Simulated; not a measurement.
# Mo4S6, PBE: a self-consistent calculation at fixed positions

Program: an electronic-structure code (development build), plane waves with its own PAW datasets. The cell is a known structure type with other elements put in, then strained and with its atoms displaced. It was generated, and needn't be a real material.

## Input

Lengths are in Å, energies in eV and positions fractional. Keys for the starting density, mixing and convergence are left out.

```yaml
crystal:
  lattice:
    - [3.270174, 4.525963, 0.001931]
    - [3.270625, -4.526289, -0.001063]
    - [-0.000881, -0.0022, -6.649818]
  atoms:
    - { symbol: Mo, position: [0.120831, 0.905796, 0.04519] }
    - { symbol: Mo, position: [0.932201, 0.099071, 0.571565] }
    - { symbol: S, position: [0.806754, 0.209851, 0.996039] }
    - { symbol: S, position: [0.191793, 0.791603, 0.484682] }
    - { symbol: S, position: [0.045388, 0.413791, 0.162245] }
    - { symbol: S, position: [0.927776, 0.612536, 0.651603] }
    - { symbol: S, position: [0.561015, 0.952362, 0.191321] }
    - { symbol: S, position: [0.422589, 0.080837, 0.686298] }
    - { symbol: Mo, position: [0.582241, 0.409084, 0.324933] }
    - { symbol: Mo, position: [0.423724, 0.600846, 0.816978] }
kpoints:
  mp_grid: { grid: [4, 4, 3], shift: [0.0, 0.0, 0.0] }
magnetization:
  spin_polarized: false
scf:
  occupations: { method: methfessel_paxton, width: 0.1437 }
  lower_state_search: "off"
hamiltonian:
  pseudopotentials: { kind: paw }
  xc: pbe
total_charge: 1
basis:
  ecutwfc: 420
```

## Result

- Free energy: -25233.1229 eV per cell, -2523.3123 eV per atom (its zero depends on the PAW datasets)
- Energy extrapolated to zero smearing: -25233.1213 eV per cell
- Valence electrons: 91
- k-points at the start of the run: 26
- Spin: not polarised

Electrons near each atom are the smooth valence density's integral over a sphere (radii in Å: Mo 1.40, S 1.32). The spheres may overlap, only waves up to 11 Å⁻¹ are summed, and the values aren't ionic charges.

| Atom | Electrons |
|---|---|
| Mo 1 | 12.14 |
| Mo 2 | 12.11 |
| S 3 | 5.87 |
| S 4 | 5.78 |
| S 5 | 5.68 |
| S 6 | 5.62 |
| S 7 | 5.37 |
| S 8 | 5.26 |
| Mo 9 | 12.08 |
| Mo 10 | 12.05 |

Long-wave Fourier components of the smooth valence density, as its integral over the cell times exp(-iG·r), in electrons:

| h k l | d, Å | Re | Im |
|---|---|---|---|
| 0 0 1 | 6.650 | -0.22 | 1.55 |
| 0 1 0 | 5.302 | 3.21 | 0.02 |
| 1 0 0 | 5.301 | 2.03 | -2.46 |
| 1 -1 0 | 4.526 | 0.51 | -2.74 |
| 1 0 -1 | 4.146 | -6.16 | -9.04 |
| 0 1 1 | 4.146 | -5.48 | 8.17 |
| 0 1 -1 | 4.145 | 7.69 | 5.43 |
| 1 0 1 | 4.144 | 4.17 | -6.32 |
| 1 -1 -1 | 3.743 | 8.57 | -3.05 |
| 1 -1 1 | 3.740 | -15.1 | 3.40 |
| 0 0 2 | 3.325 | 1.04 | -6.94 |
| 1 1 0 | 3.270 | 27.1 | -3.54 |
| 1 1 -1 | 2.935 | -0.50 | -2.95 |
| 1 1 1 | 2.934 | 1.14 | -0.57 |

This state isn't known to be the ground state.
